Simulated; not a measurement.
# LiBiF6, a composed functional: a self-consistent calculation at fixed positions

Program: an electronic-structure code (development build), plane waves with its own PAW datasets. The cell is strained, with displaced atoms. It was generated, and needn't be a real material.

## Input

Lengths are in Å, energies in eV and positions fractional. Keys for the starting density, mixing and convergence are left out.

```yaml
crystal:
  lattice:
    - [5.201445, -0.027856, -0.022316]
    - [-2.624846, 4.494477, -0.032627]
    - [-0.004004, -3.032537, 4.863269]
  atoms:
    - { symbol: Li, position: [0.505607, 0.011398, 0.511221] }
    - { symbol: Bi, position: [0.003011, 0.008294, 0.998857] }
    - { symbol: F, position: [0.404403, 0.205344, 0.237884] }
    - { symbol: F, position: [0.029339, 0.432958, 0.240776] }
    - { symbol: F, position: [0.814238, 0.841903, 0.241992] }
    - { symbol: F, position: [0.605201, 0.791749, 0.764249] }
    - { symbol: F, position: [0.971708, 0.571483, 0.7688] }
    - { symbol: F, position: [0.184179, 0.148658, 0.757461] }
kpoints:
  mp_grid: { grid: [4, 5, 4], shift: [0.0, 0.0, 0.0] }
magnetization:
  spin_polarized: false
scf:
  occupations: { method: tetrahedron }
  lower_state_search: "off"
hamiltonian:
  pseudopotentials: { kind: paw }
  xc: { exchange: { slater: 0.13, rpbe: 0.87 }, correlation: pbesol }
basis:
  ecutwfc: 420
```

## Result

- Free energy: -17429.1468 eV per cell, -2178.6434 eV per atom (its zero depends on the PAW datasets)
- Valence electrons: 60
- k-points at the start of the run: 42
- Spin: not polarised

Electrons near each atom are the smooth valence density's integral over a sphere (radii in Å: Li 1.40, Bi 1.40, F 0.96). The spheres may overlap, only waves up to 11 Å⁻¹ are summed, and the values aren't ionic charges.

| Atom | Electrons |
|---|---|
| Li 1 | 2.30 |
| Bi 2 | 13.91 |
| F 3 | 6.73 |
| F 4 | 6.74 |
| F 5 | 6.72 |
| F 6 | 6.76 |
| F 7 | 6.74 |
| F 8 | 6.77 |

Long-wave Fourier components of the smooth valence density, as the integral over the cell of the density times exp(-iG·r), in electrons:

| h k l | d, Å | Re | Im |
|---|---|---|---|
| 0 0 1 | 4.833 | 11.6 | 0.16 |
| 1 -1 0 | 4.312 | 14.7 | -0.34 |
| 0 1 -1 | 4.304 | 14.8 | -0.58 |
| 1 0 0 | 4.257 | 15.3 | 0.18 |
| 1 -1 1 | 3.839 | 9.54 | 0.60 |
| 1 0 -1 | 3.839 | 10.1 | -0.28 |
| 0 1 0 | 3.779 | 10.5 | -0.23 |
| 0 1 -2 | 2.845 | 11.3 | -0.10 |
| 1 -1 -1 | 2.825 | 10.7 | -0.19 |
| 1 0 1 | 2.794 | 10.9 | 0.09 |
| 1 -2 1 | 2.602 | -4.81 | 0.99 |
| 2 -1 0 | 2.600 | -4.96 | 0.59 |
| 1 1 -1 | 2.578 | -5.64 | -0.74 |
| 1 0 -2 | 2.453 | -0.60 | -1.03 |

This state isn't known to be the ground state.
